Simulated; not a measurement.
# F4Ge, HSE06: a self-consistent calculation at fixed positions

Program: an electronic-structure code (development build), plane waves with its own PAW datasets. The cell is strained, with displaced atoms. It was generated, and needn't be a real material.

## Input

Lengths are in Å, energies in eV and positions fractional. Keys for the starting density, mixing and convergence are left out.

```yaml
crystal:
  lattice:
    - [-2.677156, 2.684445, 2.699516]
    - [2.694343, -2.676357, 2.708615]
    - [2.650707, 2.649908, -2.691428]
  atoms:
    - { symbol: F, position: [0.309992, 0.311486, 0.328634] }
    - { symbol: F, position: [0.654903, 0.991273, 0.982575] }
    - { symbol: F, position: [0.97436, 0.977536, 0.642471] }
    - { symbol: F, position: [0.975954, 0.594402, 0.955708] }
    - { symbol: Ge, position: [0.999726, 0.024499, 0.004644] }
kpoints:
  mp_grid: { grid: [3, 3, 3], shift: [0, 0, 0] }
magnetization:
  spin_polarized: false
scf:
  occupations: { method: fermi_dirac }
hamiltonian:
  pseudopotentials: { kind: paw }
  xc: hse06
basis:
  ecutwfc: 420
```

## Result

The hybrid ran on the mesh above. Its free energy and density were then corrected to a 5×5×5 mesh, by adding the change that a PBE run showed between the two meshes.

- Free energy: -7526.0478 eV per cell, -1505.2096 eV per atom (its zero depends on the PAW datasets)
- Valence electrons: 42
- k-points at the start of the run: 14
- Spin: not polarised

Electrons near each atom are the smooth valence density's integral over a sphere (radii in Å: F 0.96, Ge 1.40). The spheres may overlap, only waves up to 11 Å⁻¹ are summed, and the values aren't ionic charges.

| Atom | Electrons |
|---|---|
| F 1 | 7.10 |
| F 2 | 6.97 |
| F 3 | 6.92 |
| F 4 | 6.72 |
| Ge 5 | 18.25 |

Long-wave Fourier components of the smooth valence density, as its integral over the cell times exp(-iG·r), in electrons:

| h k l | d, Å | Re | Im |
|---|---|---|---|
| 0 1 0 | 3.814 | 15.0 | -2.57 |
| 1 0 0 | 3.804 | 16.8 | 1.32 |
| 1 -1 0 | 3.794 | 14.8 | 2.84 |
| 0 1 -1 | 3.792 | 15.4 | -1.51 |
| 1 0 -1 | 3.789 | 16.6 | 0.33 |
| 0 0 1 | 3.757 | 15.6 | 1.46 |
| 1 1 -1 | 2.704 | -0.88 | -3.04 |
| 1 -1 -1 | 2.672 | -3.58 | 4.41 |
| 1 -1 1 | 2.667 | -2.60 | 0.25 |
| 0 2 -1 | 2.205 | 9.64 | -15.1 |
| 1 1 0 | 2.202 | 2.15 | 8.65 |
| 2 0 -1 | 2.200 | 7.55 | -12.1 |
| 1 -2 0 | 2.196 | 9.18 | 14.3 |
| 1 -2 1 | 2.191 | 7.03 | 13.6 |

This state isn't known to be the ground state.
